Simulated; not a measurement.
# Mn2O7C, PBE: a self-consistent calculation at fixed positions

Program: an electronic-structure code (development build), plane waves with its own PAW datasets. The cell is a crystal's, with a point defect. It was generated, and needn't be a real material.

## Input

Lengths are in Å, energies in eV and positions fractional. Keys for the starting density, mixing and convergence are left out.

```yaml
crystal:
  lattice:
    - [4.767394, -0.104869, -0.026843]
    - [-2.474516, 4.14507, -0.031074]
    - [0.031223, -2.784546, 5.381637]
  atoms:
    - { symbol: Mn, position: [0.006645, 0.001012, 0.000983] }
    - { symbol: Mn, position: [0.494573, 0.006969, 0.491361] }
    - { symbol: O, position: [0.245105, 0.498034, 0.742551] }
    - { symbol: C, position: [0.759198, 0.495772, 0.254448] }
    - { symbol: O, position: [0.522698, 0.494749, 0.749424] }
    - { symbol: O, position: [0.243089, 0.76582, 0.742834] }
    - { symbol: O, position: [0.981291, 0.230309, 0.750522] }
    - { symbol: O, position: [0.4734, 0.499521, 0.251607] }
    - { symbol: O, position: [0.739192, 0.218917, 0.236586] }
    - { symbol: O, position: [0.024887, 0.761392, 0.248316] }
kpoints:
  mp_grid: { grid: [5, 5, 4], shift: [0.5, 0.0, 0.5] }
magnetization:
  spin_polarized: true
  magnetic_field: 3.27
scf:
  occupations: { method: fermi_dirac }
hamiltonian:
  pseudopotentials: { kind: paw }
  xc: pbe
total_charge: 1
basis:
  ecutwfc: 420
```

## Result

- Free energy: -12016.4190 eV per cell, -1201.6419 eV per atom (its zero depends on the PAW datasets)
- Energy extrapolated to zero smearing: -12016.3969 eV per cell
- Valence electrons: 75
- k-points at the start of the run: 50
- Spin: collinear
- Total spin moment of the cell: about 9.0 μB

Electrons near each atom are the smooth valence density's integral over a sphere (radii in Å: Mn 1.40, O 0.95, C 1.06). The spheres may overlap, only waves up to 11 Å⁻¹ are summed, and the values aren't ionic charges. The spin moments are the program's own, from other spheres that don't overlap.

| Atom | Electrons | Spin moment, μB |
|---|---|---|
| Mn 1 | 13.88 | 3.96 |
| Mn 2 | 13.91 | 3.95 |
| O 3 | 6.55 | -0.08 |
| C 4 | 5.93 | 0.01 |
| O 5 | 5.82 | -0.01 |
| O 6 | 5.88 | -0.02 |
| O 7 | 5.99 | -0.03 |
| O 8 | 5.82 | 0.03 |
| O 9 | 5.99 | 0.03 |
| O 10 | 5.99 | 0.03 |

Long-wave Fourier components of the smooth valence density, as its integral over the cell times exp(-iG·r), in electrons:

| h k l | d, Å | Re | Im |
|---|---|---|---|
| 0 0 1 | 5.351 | -0.09 | 0.99 |
| 1 -1 0 | 4.061 | -0.70 | 0.55 |
| 0 1 -1 | 3.983 | 0.24 | 2.69 |
| 1 0 0 | 3.898 | 0.15 | -3.19 |
| 1 -1 1 | 3.721 | 8.71 | 1.48 |
| 1 0 -1 | 3.638 | 9.03 | -0.41 |
| 0 1 0 | 3.612 | 8.38 | -0.78 |
| 1 -1 -1 | 2.900 | 31.5 | -0.65 |
| 0 1 -2 | 2.896 | 32.3 | -1.37 |
| 1 0 1 | 2.818 | 31.2 | 1.56 |
| 0 0 2 | 2.675 | -10.5 | -0.39 |
| 1 -1 2 | 2.551 | 1.00 | -2.75 |
| 1 0 -2 | 2.539 | -0.04 | 2.50 |
| 0 1 1 | 2.499 | 0.50 | -2.57 |

This state isn't known to be the ground state.
